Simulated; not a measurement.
# Na2OC2N2, a composed functional: a self-consistent calculation at fixed positions

Program: an electronic-structure code (development build), plane waves with its own PAW datasets. The cell is a crystal's, with a point defect. It was generated, and needn't be a real material.

## Input

Lengths are in Å, energies in eV and positions fractional. Keys for the starting density, mixing and convergence are left out.

```yaml
crystal:
  lattice:
    - [2.484824, -5.001668, -2.947489]
    - [-0.01903, 1.990433, -3.030775]
    - [4.473892, 3.471474, -0.02285]
  atoms:
    - { symbol: Na, position: [0.247813, 0.23412, 0.504297] }
    - { symbol: Na, position: [0.74265, 0.74742, 0.500908] }
    - { symbol: O, position: [0.456453, 0.630462, 0.755733] }
    - { symbol: C, position: [0.494893, 0.527412, 0.975462] }
    - { symbol: C, position: [0.994386, 0.016898, 0.979467] }
    - { symbol: "N", position: [0.036679, 0.889028, 0.225353] }
    - { symbol: "N", position: [0.537615, 0.398985, 0.215733] }
kpoints:
  mp_grid: { grid: [3, 5, 4], shift: [0.0, 0.0, 0.5] }
magnetization:
  spin_polarized: false
scf:
  occupations: { method: gaussian, width: 0.0127 }
  lower_state_search: "off"
hamiltonian:
  pseudopotentials: { kind: paw }
  xc: { exchange: b88, correlation: none }
total_charge: -1
basis:
  ecutwfc: 420
```

## Result

- Free energy: -4761.4797 eV per cell, -680.2114 eV per atom (its zero depends on the PAW datasets)
- Energy extrapolated to zero smearing: -4761.4792 eV per cell
- Valence electrons: 43
- k-points at the start of the run: 30
- Spin: not polarised

Electrons near each atom are the smooth valence density's integral over a sphere (radii in Å: Na 1.40, O 0.95, C 1.06, N 1.02). The spheres may overlap, only waves up to 11 Å⁻¹ are summed, and the values aren't ionic charges.

| Atom | Electrons |
|---|---|
| Na 1 | 8.29 |
| Na 2 | 8.27 |
| O 3 | 6.11 |
| C 4 | 5.57 |
| C 5 | 4.07 |
| N 6 | 5.11 |
| N 7 | 5.19 |

Long-wave Fourier components of the smooth valence density, as its integral over the cell times exp(-iG·r), in electrons:

| h k l | d, Å | Re | Im |
|---|---|---|---|
| 1 0 0 | 6.220 | -5.30 | -1.46 |
| 0 0 1 | 5.259 | -7.31 | -2.26 |
| 1 0 -1 | 4.394 | -1.46 | 5.04 |
| 1 0 1 | 3.721 | 1.56 | -4.55 |
| 0 1 1 | 3.434 | -3.88 | -3.00 |
| 0 1 0 | 3.415 | -2.64 | 3.79 |
| 1 -1 -1 | 3.137 | 1.47 | 1.68 |
| 2 0 0 | 3.110 | 1.35 | -1.33 |
| 1 1 0 | 3.009 | 1.16 | -1.07 |
| 1 -1 0 | 2.978 | 23.7 | -1.04 |
| 2 0 -1 | 2.897 | 23.7 | 2.34 |
| 1 1 1 | 2.890 | 23.4 | -0.70 |
| 0 0 2 | 2.630 | 6.15 | -1.11 |
| 1 0 -2 | 2.582 | 3.69 | 0.71 |

This state isn't known to be the ground state.
